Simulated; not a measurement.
# Si3Mo2NiO9, r2SCAN: a self-consistent calculation at fixed positions

Program: an electronic-structure code (development build), plane waves with its own PAW datasets. The cell is a crystal's, with a point defect. It was generated, and needn't be a real material.

## Input

Lengths are in Å, energies in eV and positions fractional. Keys for the starting density, mixing and convergence are left out.

```yaml
crystal:
  lattice:
    - [5.081709, -0.034634, 0.21436]
    - [-2.570844, 4.458418, -0.258133]
    - [0.263514, -0.214274, 6.281246]
  atoms:
    - { symbol: Si, position: [0.33438, 0.668071, 0.661915] }
    - { symbol: Mo, position: [0.670108, 0.33071, 0.336609] }
    - { symbol: Si, position: [0.99949, 0.006028, 0.999773] }
    - { symbol: Ni, position: [1.5e-05, 0.001632, 0.498255] }
    - { symbol: Si, position: [0.335191, 0.666577, 0.176118] }
    - { symbol: Mo, position: [0.676174, 0.345039, 0.82448] }
    - { symbol: O, position: [0.507778, 0.008493, 0.001494] }
    - { symbol: O, position: [0.002931, 0.504808, 0.007655] }
    - { symbol: O, position: [0.498654, 0.500836, 0.001654] }
    - { symbol: O, position: [0.164306, 0.333582, 0.328993] }
    - { symbol: O, position: [0.665074, 0.838896, 0.320662] }
    - { symbol: O, position: [0.170363, 0.834344, 0.326186] }
    - { symbol: O, position: [0.32541, 0.164558, 0.672612] }
    - { symbol: O, position: [0.829558, 0.662047, 0.678148] }
    - { symbol: O, position: [0.838689, 0.178558, 0.673467] }
kpoints:
  mp_grid: { grid: [4, 4, 3], shift: [0.0, 0.5, 0.5] }
magnetization:
  spin_polarized: false
scf:
  occupations: { method: cold, width: 0.022 }
  lower_state_search: "off"
hamiltonian:
  pseudopotentials: { kind: paw }
  xc: r2scan
total_charge: -1
basis:
  ecutwfc: 500
```

## Result

- Free energy: -22787.3969 eV per cell, -1519.1598 eV per atom (its zero depends on the PAW datasets)
- Energy extrapolated to zero smearing: -22787.3970 eV per cell
- Valence electrons: 113
- k-points at the start of the run: 24
- Spin: not polarised

Electrons near each atom are the smooth valence density's integral over a sphere (radii in Å: Si 1.40, Mo 1.40, Ni 1.38, O 0.95). The spheres may overlap, only waves up to 11 Å⁻¹ are summed, and the values aren't ionic charges.

| Atom | Electrons |
|---|---|
| Si 1 | 2.77 |
| Mo 2 | 12.34 |
| Si 3 | 2.77 |
| Ni 4 | 19.71 |
| Si 5 | 6.61 |
| Mo 6 | 15.78 |
| O 7 | 5.85 |
| O 8 | 5.91 |
| O 9 | 6.05 |
| O 10 | 5.81 |
| O 11 | 5.85 |
| O 12 | 5.95 |
| O 13 | 5.87 |
| O 14 | 5.93 |
| O 15 | 6.09 |

Long-wave Fourier components of the smooth valence density, as its integral over the cell times exp(-iG·r), in electrons:

| h k l | d, Å | Re | Im |
|---|---|---|---|
| 0 0 1 | 6.254 | -13.4 | -0.40 |
| 0 1 0 | 4.433 | 4.55 | -14.6 |
| 1 -1 0 | 4.418 | 4.67 | -13.7 |
| 1 0 0 | 4.383 | 6.14 | 14.5 |
| 1 -1 1 | 3.804 | -11.2 | 0.78 |
| 0 1 -1 | 3.737 | -27.9 | 2.37 |
| 1 0 1 | 3.656 | -27.8 | 0.42 |
| 1 0 -1 | 3.525 | -12.1 | -0.14 |
| 0 1 1 | 3.507 | -12.4 | -0.06 |
| 1 -1 -1 | 3.440 | -27.3 | -0.44 |
| 0 0 2 | 3.127 | 2.90 | 11.5 |
| 1 -1 2 | 2.691 | 15.9 | 0.81 |
| 0 1 -2 | 2.640 | 6.24 | 9.39 |
| 1 0 2 | 2.594 | 5.40 | -10.5 |

This state isn't known to be the ground state.
